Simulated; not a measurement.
# Ca2Te2, a composed functional: a self-consistent calculation at fixed positions

Program: an electronic-structure code (development build), plane waves with its own PAW datasets. The cell is a known structure type with other elements put in, at an estimated volume. It was generated, and needn't be a real material.

## Input

Lengths are in Å, energies in eV and positions fractional. Keys for the starting density, mixing and convergence are left out.

```yaml
crystal:
  lattice:
    - [4.215228, 0.0, 0.0]
    - [-2.107614, 3.650499, 0.0]
    - [0.0, 0.0, 6.268488]
  atoms:
    - { symbol: Ca, position: [0.0, 0.0, 0.0] }
    - { symbol: Ca, position: [0.0, 0.0, 0.5] }
    - { symbol: Te, position: [0.33333, 0.66667, 0.25] }
    - { symbol: Te, position: [0.66666, 0.33333, 0.75] }
kpoints:
  mp_grid: { grid: [3, 3, 2], shift: [0, 0, 0] }
magnetization:
  spin_polarized: false
scf:
  occupations: { method: fermi_dirac }
hamiltonian:
  pseudopotentials: { kind: paw }
  xc:
    exchange: hjs_pbesol
    correlation: pbesol
    exx: { coeff: 0.267, omega: 0.199 }
basis:
  ecutwfc: 420
```

## Result

The hybrid ran on the mesh above. Its free energy and density were then corrected to a 5×5×3 mesh, by adding the change that a PBEsol run showed between the two meshes.

- Free energy: -17466.5699 eV per cell, -4366.6425 eV per atom (its zero depends on the PAW datasets)
- Valence electrons: 52
- k-points at the start of the run: 6
- Spin: not polarised

Electrons near each atom are the smooth valence density's integral over a sphere (radii in Å: Ca 1.40, Te 1.40). The spheres may overlap, only waves up to 11 Å⁻¹ are summed, and the values aren't ionic charges.

| Atom | Electrons |
|---|---|
| Ca 1 | 8.72 |
| Ca 2 | 8.72 |
| Te 3 | 14.46 |
| Te 4 | 14.46 |

Long-wave Fourier components of the smooth valence density, as the integral over the cell of the density times exp(-iG·r), in electrons:

| h k l | d, Å | Re | Im |
|---|---|---|---|
| 1 0 0 | 3.651 | 1.95 | 0.00 |
| 1 -1 0 | 3.651 | 1.95 | 0.00 |
| 0 1 0 | 3.651 | 1.95 | 0.00 |
| 1 0 1 | 3.155 | -17.1 | 0.00 |
| 1 0 -1 | 3.155 | 17.1 | 0.00 |
| 1 -1 1 | 3.155 | 17.1 | 0.00 |
| 1 -1 -1 | 3.155 | -17.1 | 0.00 |
| 0 1 1 | 3.155 | 17.1 | 0.00 |
| 0 1 -1 | 3.155 | -17.1 | 0.00 |
| 0 0 2 | 3.134 | -8.00 | 0.00 |
| 1 0 2 | 2.378 | 16.4 | 0.00 |
| 1 0 -2 | 2.378 | 16.4 | 0.00 |
| 1 -1 2 | 2.378 | 16.4 | 0.00 |
| 1 -1 -2 | 2.378 | 16.4 | 0.00 |

This state isn't known to be the ground state.
